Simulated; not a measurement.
# Lu2Sr2Cu2S6, a composed functional +U: a self-consistent calculation at fixed positions

Program: an electronic-structure code (development build), plane waves with its own PAW datasets. The cell is a slab in vacuum. It was generated, and needn't be a real material.

## Input

Lengths are in Å, energies in eV and positions fractional. Keys for the starting density, mixing and convergence are left out.

```yaml
crystal:
  lattice:
    - [3.827513, 0.0, 0.0]
    - [2.04278, 6.32986, 0.0]
    - [0.0, 0.0, 25.19418659]
  atoms:
    - { symbol: Lu, position: [0.946596, 0.018172, 0.63847116] }
    - { symbol: Lu, position: [0.991523, 0.012507, 0.43895142] }
    - { symbol: Sr, position: [0.715627, 0.525083, 0.53899593] }
    - { symbol: Sr, position: [0.246111, 0.499126, 0.33737942] }
    - { symbol: Cu, position: [0.436561, 0.074281, 0.53987664] }
    - { symbol: Cu, position: [0.537642, 0.932519, 0.33942114] }
    - { symbol: S, position: [0.331057, 0.289192, 0.61209242] }
    - { symbol: S, position: [0.636525, 0.73676, 0.41441596] }
    - { symbol: S, position: [0.580839, 0.754904, 0.66262058] }
    - { symbol: S, position: [0.333532, 0.286269, 0.46335289] }
    - { symbol: S, position: [0.028482, 0.869941, 0.53709906] }
    - { symbol: S, position: [0.922816, 0.1566, 0.3378473] }
kpoints:
  mp_grid: { grid: [5, 3, 1], shift: [0.5, 0.5, 0.0] }
magnetization:
  spin_polarized: false
scf:
  occupations: { method: fermi_dirac }
  lower_state_search: "off"
hamiltonian:
  pseudopotentials: { kind: paw }
  xc: { exchange: r2scan, correlation: pbesol }
  hubbard:
    projectors: all-electron-ortho-atomic
    sites: [{ species: Cu, l: d, u_eff: 1.63 }]
efield:
  axis: 3
  dipole_correction: true
basis:
  ecutwfc: 500
```

## Result

- Free energy: -55377.5469 eV per cell, -4614.7956 eV per atom (its zero depends on the PAW datasets)
- Energy extrapolated to zero smearing: -55377.4911 eV per cell
- Valence electrons: 144
- k-points at the start of the run: 8
- Spin: not polarised

Electrons near each atom are the smooth valence density's integral over a sphere (radii in Å: Lu 1.40, Sr 1.40, Cu 1.40, S 1.32). The spheres may overlap, only waves up to 11 Å⁻¹ are summed, and the values aren't ionic charges.

| Atom | Electrons |
|---|---|
| Lu 1 | 22.86 |
| Lu 2 | 22.92 |
| Sr 3 | 8.00 |
| Sr 4 | 7.99 |
| Cu 5 | 18.92 |
| Cu 6 | 18.60 |
| S 7 | 5.50 |
| S 8 | 5.49 |
| S 9 | 5.34 |
| S 10 | 5.50 |
| S 11 | 5.61 |
| S 12 | 5.48 |

Eigenvalues of the Hubbard occupation matrices (for one spin):

- Cu 5 3d: 0.97 0.98 0.98 0.98 0.99
- Cu 6 3d: 0.97 0.98 0.99 0.99 0.99

Long-wave Fourier components of the smooth valence density, as its integral over the cell times exp(-iG·r), in electrons:

| h k l | d, Å | Re | Im |
|---|---|---|---|
| 0 0 1 | 25.194 | -109 | -6.74 |
| 0 0 2 | 12.597 | 34.5 | 4.09 |
| 0 0 3 | 8.398 | 23.3 | 5.17 |
| 0 1 0 | 6.330 | 64.5 | -3.95 |
| 0 0 4 | 6.298 | -29.8 | -9.29 |
| 0 1 1 | 6.139 | -44.9 | 7.72 |
| 0 1 -1 | 6.139 | -54.2 | 4.46 |
| 0 1 2 | 5.656 | 7.92 | -11.2 |
| 0 1 -2 | 5.656 | 23.9 | -8.37 |
| 0 1 3 | 5.055 | 20.3 | 8.00 |
| 0 1 -3 | 5.055 | 4.60 | 12.1 |
| 0 0 5 | 5.039 | 0.08 | 2.12 |
| 0 1 4 | 4.465 | -22.1 | 3.46 |
| 0 1 -4 | 4.465 | -15.5 | -13.6 |

This state isn't known to be the ground state.
